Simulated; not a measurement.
# Os2Si2Sm, r2SCAN: a self-consistent calculation at fixed positions

Program: an electronic-structure code (development build), plane waves with its own PAW datasets. The cell is strained, with displaced atoms. It was generated, and needn't be a real material.

## Input

Lengths are in Å, energies in eV and positions fractional. Keys for the starting density, mixing and convergence are left out.

```yaml
crystal:
  lattice:
    - [-0.000369, 4.122082, 0.017164]
    - [4.131844, -0.000369, -0.007735]
    - [2.074884, 2.040561, -4.880649]
  atoms:
    - { symbol: Os, position: [0.769493, 0.257324, 0.500854], spin: 2.0 }
    - { symbol: Os, position: [0.286541, 0.786048, 0.489747], spin: 2.0 }
    - { symbol: Si, position: [0.374105, 0.376434, 0.255394] }
    - { symbol: Si, position: [0.626612, 0.631586, 0.775735] }
    - { symbol: Sm, position: [0.029821, 0.001918, 0.982201], spin: 5.0 }
kpoints:
  mp_grid: { grid: [5, 5, 4], shift: [0.5, 0.0, 0.0] }
magnetization:
  spin_polarized: true
scf:
  occupations: { method: gaussian, width: 0.1928 }
hamiltonian:
  pseudopotentials: { kind: paw }
  xc: r2scan
basis:
  ecutwfc: 500
```

## Result

- Free energy: -32334.4514 eV per cell, -6466.8903 eV per atom (its zero depends on the PAW datasets)
- Energy extrapolated to zero smearing: -32334.4103 eV per cell
- Valence electrons: 56
- k-points at the start of the run: 51
- Spin: collinear
- Total spin moment of the cell: about 5.6 μB

Electrons near each atom are the smooth valence density's integral over a sphere (radii in Å: Os 1.40, Si 1.40, Sm 1.40). The spheres may overlap, only waves up to 11 Å⁻¹ are summed, and the values aren't ionic charges. The spin moments are the program's own, from other spheres that don't overlap.

| Atom | Electrons | Spin moment, μB |
|---|---|---|
| Os 1 | 15.14 | -0.03 |
| Os 2 | 15.16 | -0.03 |
| Si 3 | 4.31 | 0.00 |
| Si 4 | 3.98 | 0.00 |
| Sm 5 | 13.77 | 5.40 |

Long-wave Fourier components of the smooth valence density, as the integral over the cell of the density times exp(-iG·r), in electrons:

| h k l | d, Å | Re | Im |
|---|---|---|---|
| 0 0 1 | 4.885 | -13.2 | 0.57 |
| 0 1 1 | 3.811 | 6.53 | 1.56 |
| 1 0 0 | 3.809 | 6.65 | -1.77 |
| 0 1 0 | 3.800 | 10.1 | -0.33 |
| 1 0 1 | 3.787 | 8.19 | -0.57 |
| 1 -1 0 | 2.918 | -7.39 | -0.72 |
| 1 1 1 | 2.918 | -6.51 | 3.98 |
| 1 0 -1 | 2.566 | 9.17 | -2.35 |
| 0 1 2 | 2.562 | 8.21 | 1.35 |
| 0 1 -1 | 2.553 | 6.19 | -0.52 |
| 1 0 2 | 2.545 | 8.22 | 0.09 |
| 1 -1 -1 | 2.515 | 21.7 | -3.01 |
| 1 1 0 | 2.509 | 20.8 | -5.88 |
| 1 1 2 | 2.502 | 21.4 | -3.57 |

This state isn't known to be the ground state. An open f shell has many self-consistent states, and a run often ends in a higher one.
